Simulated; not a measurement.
# As4Si2Ho2, r2SCAN: a self-consistent calculation at fixed positions

Program: an electronic-structure code (development build), plane waves with its own PAW datasets. The cell is a known structure type with other elements put in, at an estimated volume. It was generated, and needn't be a real material.

## Input

Lengths are in Å, energies in eV and positions fractional. Keys for the starting density, mixing and convergence are left out.

```yaml
crystal:
  lattice:
    - [3.917372, 0.0, 0.0]
    - [0.0, 3.917372, 0.0]
    - [0.0, 0.0, 9.93702]
  atoms:
    - { symbol: As, position: [0.75, 0.25, 0.0] }
    - { symbol: As, position: [0.25, 0.75, 0.0] }
    - { symbol: As, position: [0.25, 0.25, 0.66203] }
    - { symbol: As, position: [0.75, 0.75, 0.33797] }
    - { symbol: Si, position: [0.75, 0.25, 0.5] }
    - { symbol: Si, position: [0.25, 0.75, 0.5] }
    - { symbol: Ho, position: [0.25, 0.25, 0.23719] }
    - { symbol: Ho, position: [0.75, 0.75, 0.76281] }
kpoints:
  mp_grid: { grid: [5, 5, 2], shift: [0.0, 0.0, 0.0] }
magnetization:
  spin_polarized: false
scf:
  occupations: { method: fermi_dirac, width: 0.0298 }
  lower_state_search: standard
hamiltonian:
  pseudopotentials: { kind: paw }
  xc: r2scan
basis:
  ecutwfc: 500
```

## Result

- Free energy: -43394.0583 eV per cell, -5424.2573 eV per atom (its zero depends on the PAW datasets)
- Energy extrapolated to zero smearing: -43394.0034 eV per cell
- Valence electrons: 110
- k-points at the start of the run: 26 (the crystal's symmetry wasn't imposed)
- Spin: not polarised

Electrons near each atom are the smooth valence density's integral over a sphere (radii in Å: As 1.40, Si 1.40, Ho 1.40). The spheres may overlap, only waves up to 11 Å⁻¹ are summed, and the values aren't ionic charges.

| Atom | Electrons |
|---|---|
| As 1 | 14.04 |
| As 2 | 14.04 |
| As 3 | 14.34 |
| As 4 | 14.34 |
| Si 5 | 3.47 |
| Si 6 | 3.47 |
| Ho 7 | 18.97 |
| Ho 8 | 18.97 |

Long-wave Fourier components of the smooth valence density, as its integral over the cell times exp(-iG·r), in electrons:

| h k l | d, Å | Re | Im |
|---|---|---|---|
| 0 0 1 | 9.937 | 9.80 | 0.00 |
| 0 0 2 | 4.968 | -15.3 | 0.00 |
| 0 1 1 | 3.644 | -11.2 | 0.00 |
| 0 1 -1 | 3.644 | 11.2 | 0.00 |
| 1 0 1 | 3.644 | -11.2 | 0.00 |
| 1 0 -1 | 3.644 | 11.2 | 0.00 |
| 0 0 3 | 3.312 | 33.0 | 0.00 |
| 0 1 2 | 3.076 | -22.7 | 0.00 |
| 0 1 -2 | 3.076 | 22.7 | 0.00 |
| 1 0 2 | 3.076 | -22.7 | 0.00 |
| 1 0 -2 | 3.076 | 22.7 | 0.00 |
| 1 1 0 | 2.770 | -23.9 | 0.00 |
| 1 -1 0 | 2.770 | 23.9 | 0.00 |
| 1 1 1 | 2.668 | 24.9 | 0.00 |

This state isn't known to be the ground state.
